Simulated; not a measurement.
# Bi4O4I4, a composed functional: a self-consistent calculation at fixed positions

Program: an electronic-structure code (development build), plane waves with its own PAW datasets. The cell is strained, with displaced atoms. It was generated, and needn't be a real material.

## Input

Lengths are in Å, energies in eV and positions fractional. Keys for the starting density, mixing and convergence are left out.

```yaml
crystal:
  lattice:
    - [8.249724, -0.061283, 0.051333]
    - [-0.030642, 4.032701, -0.084576]
    - [0.058831, -0.193861, 9.451163]
  atoms:
    - { symbol: Bi, position: [0.129656, 0.234435, 0.125269] }
    - { symbol: Bi, position: [0.660489, 0.167189, 0.121369] }
    - { symbol: Bi, position: [0.391016, 0.6988, 0.849759] }
    - { symbol: Bi, position: [0.868118, 0.72105, 0.877554] }
    - { symbol: O, position: [0.141955, 0.735359, 0.961731] }
    - { symbol: O, position: [0.609094, 0.760092, 0.019877] }
    - { symbol: O, position: [0.359499, 0.255425, 0.013969] }
    - { symbol: O, position: [0.874972, 0.255881, 0.994539] }
    - { symbol: I, position: [0.108739, 0.242075, 0.657711] }
    - { symbol: I, position: [0.611881, 0.289578, 0.674054] }
    - { symbol: I, position: [0.372256, 0.744769, 0.30746] }
    - { symbol: I, position: [0.884305, 0.695844, 0.338669] }
kpoints:
  mp_grid: { grid: [3, 5, 2], shift: [0.0, 0.5, 0.0] }
magnetization:
  spin_polarized: false
scf:
  occupations: { method: fermi_dirac }
  lower_state_search: "off"
hamiltonian:
  pseudopotentials: { kind: paw }
  xc: { exchange: { pbe: 0.61, rpw86: 0.39 }, correlation: lyp }
basis:
  ecutwfc: 420
```

## Result

- Free energy: -82054.2108 eV per cell, -6837.8509 eV per atom (its zero depends on the PAW datasets)
- Energy extrapolated to zero smearing: -82054.2105 eV per cell
- Valence electrons: 152
- k-points at the start of the run: 16
- Spin: not polarised

Electrons near each atom are the smooth valence density's integral over a sphere (radii in Å: Bi 1.40, O 0.95, I 1.40). The spheres may overlap, only waves up to 11 Å⁻¹ are summed, and the values aren't ionic charges.

| Atom | Electrons |
|---|---|
| Bi 1 | 12.59 |
| Bi 2 | 12.95 |
| Bi 3 | 12.56 |
| Bi 4 | 12.61 |
| O 5 | 5.59 |
| O 6 | 5.75 |
| O 7 | 5.60 |
| O 8 | 5.71 |
| I 9 | 15.08 |
| I 10 | 15.14 |
| I 11 | 15.11 |
| I 12 | 15.10 |

Long-wave Fourier components of the smooth valence density, as its integral over the cell times exp(-iG·r), in electrons:

| h k l | d, Å | Re | Im |
|---|---|---|---|
| 0 0 1 | 9.444 | 30.4 | 0.78 |
| 1 0 0 | 8.249 | 1.32 | 0.99 |
| 1 0 1 | 6.250 | -2.68 | -0.33 |
| 1 0 -1 | 6.176 | -1.82 | 2.97 |
| 0 0 2 | 4.722 | -11.3 | -2.25 |
| 2 0 0 | 4.124 | 0.80 | 1.21 |
| 1 0 2 | 4.120 | 5.22 | 6.17 |
| 1 0 -2 | 4.077 | 6.42 | 0.66 |
| 0 1 0 | 4.030 | -6.62 | 0.34 |
| 2 0 1 | 3.796 | 9.05 | 7.88 |
| 2 0 -1 | 3.763 | -22.3 | -5.96 |
| 0 1 -1 | 3.763 | -10.2 | 6.83 |
| 0 1 1 | 3.652 | 17.6 | -5.08 |
| 1 -1 0 | 3.642 | -1.60 | 3.88 |

This state isn't known to be the ground state.
